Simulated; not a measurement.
# Li2F2S6, r2SCAN: a self-consistent calculation at fixed positions

Program: an electronic-structure code (development build), plane waves with its own PAW datasets. The cell is a known structure type with other elements put in, at an estimated volume. It was generated, and needn't be a real material.

## Input

Lengths are in Å, energies in eV and positions fractional. Keys for the starting density, mixing and convergence are left out.

```yaml
crystal:
  lattice:
    - [5.365204, 3.382092, 0.0]
    - [5.365204, -3.382092, 0.0]
    - [3.664253, 0.0, -5.12352]
  atoms:
    - { symbol: Li, position: [0.2407, 0.7593, 0.0] }
    - { symbol: Li, position: [0.7593, 0.2407, 0.0] }
    - { symbol: F, position: [0.1539, 0.1539, 0.4194] }
    - { symbol: F, position: [0.8461, 0.8461, 0.5806] }
    - { symbol: S, position: [0.7788, 0.2212, 0.5] }
    - { symbol: S, position: [0.2212, 0.7788, 0.5] }
    - { symbol: S, position: [0.1978, 0.1978, 0.6739] }
    - { symbol: S, position: [0.8022, 0.8022, 0.3261] }
    - { symbol: S, position: [0.3192, 0.3192, 0.0615] }
    - { symbol: S, position: [0.6808, 0.6808, 0.9385] }
kpoints:
  mp_grid: { grid: [4, 4, 4], shift: [0.0, 0.0, 0.0] }
magnetization:
  spin_polarized: false
scf:
  occupations: { method: fermi_dirac }
  lower_state_search: "off"
hamiltonian:
  pseudopotentials: { kind: paw }
  xc: r2scan
basis:
  ecutwfc: 500
```

## Result

- Free energy: -7452.1977 eV per cell, -745.2198 eV per atom (its zero depends on the PAW datasets)
- Energy extrapolated to zero smearing: -7452.1101 eV per cell
- Valence electrons: 56
- k-points at the start of the run: 24
- Spin: not polarised

Electrons near each atom are the smooth valence density's integral over a sphere (radii in Å: Li 1.40, F 0.96, S 1.32). The spheres may overlap, only waves up to 11 Å⁻¹ are summed, and the values aren't ionic charges.

| Atom | Electrons |
|---|---|
| Li 1 | 2.76 |
| Li 2 | 2.76 |
| F 3 | 6.71 |
| F 4 | 6.71 |
| S 5 | 4.94 |
| S 6 | 4.94 |
| S 7 | 5.08 |
| S 8 | 5.08 |
| S 9 | 5.13 |
| S 10 | 5.13 |

Long-wave Fourier components of the smooth valence density, as its integral over the cell times exp(-iG·r), in electrons:

| h k l | d, Å | Re | Im |
|---|---|---|---|
| 0 1 0 | 5.346 | 8.11 | 0.00 |
| 1 0 0 | 5.346 | 8.11 | 0.00 |
| 0 0 1 | 5.123 | -10.7 | 0.00 |
| 1 1 1 | 5.092 | -0.51 | 0.00 |
| 0 1 1 | 4.610 | -12.4 | 0.00 |
| 1 0 1 | 4.610 | -12.4 | 0.00 |
| 1 1 0 | 4.364 | -3.52 | 0.00 |
| 1 -1 0 | 3.382 | 13.2 | 0.00 |
| 0 1 -1 | 3.177 | -7.52 | 0.00 |
| 1 0 -1 | 3.177 | -7.52 | 0.00 |
| 1 2 1 | 3.162 | 11.8 | 0.00 |
| 2 1 1 | 3.162 | 11.8 | 0.00 |
| 1 1 2 | 3.149 | 15.6 | 0.00 |
| 1 -1 1 | 2.823 | -6.10 | 0.00 |

This state isn't known to be the ground state.
